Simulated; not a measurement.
# Tl2CdGeP4, a composed functional: a self-consistent calculation at fixed positions

Program: an electronic-structure code (development build), plane waves with its own PAW datasets. The cell is disordered. It was generated, and needn't be a real material.

## Input

Lengths are in Å, energies in eV and positions fractional. Keys for the starting density, mixing and convergence are left out.

```yaml
crystal:
  lattice:
    - [5.569572, 0.41853, -0.12061]
    - [-0.175931, 4.80168, -0.491932]
    - [-0.659527, 0.139875, 6.985072]
  atoms:
    - { symbol: Tl, position: [0.813509, 0.404578, 0.54534] }
    - { symbol: Tl, position: [0.899032, 0.633401, 0.986497] }
    - { symbol: Cd, position: [0.409877, 0.317687, 0.985008] }
    - { symbol: Ge, position: [0.110193, 0.905116, 0.67292] }
    - { symbol: P, position: [0.68122, 0.885454, 0.321823] }
    - { symbol: P, position: [0.153843, 0.001154, 0.285489] }
    - { symbol: P, position: [0.602257, 0.931938, 0.693433] }
    - { symbol: P, position: [0.313322, 0.505205, 0.389851] }
kpoints:
  mp_grid: { grid: [3, 4, 3], shift: [0.5, 0.5, 0.0] }
magnetization:
  spin_polarized: false
scf:
  occupations: { method: methfessel_paxton, width: 0.1594 }
  lower_state_search: "off"
hamiltonian:
  pseudopotentials: { kind: paw }
  xc:
    exchange: { pbe: { weight: 1.0, kappa: 0.482, mu: 0.2127 } }
    correlation: { pbe: { weight: 1.0, beta: 0.049 } }
basis:
  ecutwfc: 420
```

## Result

- Free energy: -38403.6022 eV per cell, -4800.4503 eV per atom (its zero depends on the PAW datasets)
- Energy extrapolated to zero smearing: -38403.6011 eV per cell
- Valence electrons: 80
- k-points at the start of the run: 18
- Spin: not polarised

Electrons near each atom are the smooth valence density's integral over a sphere (radii in Å: Tl 1.40, Cd 1.40, Ge 1.40, P 1.39). The spheres may overlap, only waves up to 11 Å⁻¹ are summed, and the values aren't ionic charges.

| Atom | Electrons |
|---|---|
| Tl 1 | 11.32 |
| Tl 2 | 11.28 |
| Cd 3 | 18.59 |
| Ge 4 | 12.61 |
| P 5 | 4.14 |
| P 6 | 4.14 |
| P 7 | 4.19 |
| P 8 | 4.11 |

Long-wave Fourier components of the smooth valence density, as its integral over the cell times exp(-iG·r), in electrons:

| h k l | d, Å | Re | Im |
|---|---|---|---|
| 0 0 1 | 6.953 | 5.37 | 10.7 |
| 1 0 0 | 5.548 | 3.36 | -2.12 |
| 0 1 0 | 4.813 | -6.47 | -3.31 |
| 1 0 -1 | 4.592 | -12.6 | -13.4 |
| 1 0 1 | 4.119 | -10.6 | -1.04 |
| 0 1 -1 | 4.102 | -7.26 | -11.5 |
| 0 1 1 | 3.827 | -12.3 | -2.55 |
| 1 1 0 | 3.694 | -0.32 | 9.26 |
| 1 -1 0 | 3.579 | 9.47 | -26.1 |
| 0 0 2 | 3.476 | 18.3 | -5.28 |
| 1 1 -1 | 3.455 | -16.8 | 15.6 |
| 1 -1 -1 | 3.204 | 4.31 | -7.93 |
| 1 -1 1 | 3.161 | 25.2 | -10.1 |
| 1 0 -2 | 3.105 | -7.81 | 13.9 |

This state isn't known to be the ground state.
